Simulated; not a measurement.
# Cu5Gd, PBE: a self-consistent calculation at fixed positions

Program: an electronic-structure code (development build), plane waves with its own PAW datasets. The cell is strained, with displaced atoms. It was generated, and needn't be a real material.

## Input

Lengths are in Å, energies in eV and positions fractional. Keys for the starting density, mixing and convergence are left out.

```yaml
crystal:
  lattice:
    - [5.151385, 0.005062, -0.005409]
    - [-2.571308, 4.436331, -3.4e-05]
    - [-0.004448, -0.0026, 4.234257]
  atoms:
    - { symbol: Cu, position: [0.480165, 0.980606, 0.548726] }
    - { symbol: Cu, position: [0.523292, 0.505714, 0.545346] }
    - { symbol: Cu, position: [0.97654, 0.476779, 0.471393] }
    - { symbol: Cu, position: [0.312803, 0.716068, 0.990591] }
    - { symbol: Cu, position: [0.606534, 0.271856, 0.972838] }
    - { symbol: Gd, position: [0.96427, 0.916795, 0.055519] }
kpoints:
  mp_grid: { grid: [4, 4, 4], shift: [0.0, 0.5, 0.5] }
magnetization:
  spin_polarized: false
scf:
  occupations: { method: fermi_dirac }
  lower_state_search: "off"
hamiltonian:
  pseudopotentials: { kind: paw }
  xc: pbe
basis:
  ecutwfc: 420
```

## Result

- Free energy: -42450.7657 eV per cell, -7075.1276 eV per atom (its zero depends on the PAW datasets)
- Energy extrapolated to zero smearing: -42450.2879 eV per cell
- Valence electrons: 113
- k-points at the start of the run: 32
- Spin: not polarised

Electrons near each atom are the smooth valence density's integral over a sphere (radii in Å: Cu 1.40, Gd 1.40). The spheres may overlap, only waves up to 11 Å⁻¹ are summed, and the values aren't ionic charges.

| Atom | Electrons |
|---|---|
| Cu 1 | 18.84 |
| Cu 2 | 18.56 |
| Cu 3 | 18.56 |
| Cu 4 | 18.80 |
| Cu 5 | 18.74 |
| Gd 6 | 15.86 |

Long-wave Fourier components of the smooth valence density, as its integral over the cell times exp(-iG·r), in electrons:

| h k l | d, Å | Re | Im |
|---|---|---|---|
| 1 0 0 | 4.459 | -22.8 | 0.81 |
| 1 -1 0 | 4.452 | -25.9 | -10.8 |
| 0 1 0 | 4.439 | -10.6 | 6.82 |
| 0 0 1 | 4.234 | -2.51 | 5.88 |
| 1 0 -1 | 3.074 | 6.00 | 12.2 |
| 1 -1 -1 | 3.070 | 3.63 | -2.30 |
| 1 0 1 | 3.067 | 6.78 | -21.8 |
| 1 -1 1 | 3.066 | 5.73 | -8.62 |
| 0 1 -1 | 3.066 | 15.8 | 5.70 |
| 0 1 1 | 3.062 | 20.5 | 4.09 |
| 2 -1 0 | 2.576 | 20.0 | 14.6 |
| 1 1 0 | 2.568 | 16.9 | 3.44 |
| 1 -2 0 | 2.564 | 14.9 | -1.95 |
| 2 0 0 | 2.230 | 36.6 | 3.16 |

This state isn't known to be the ground state.
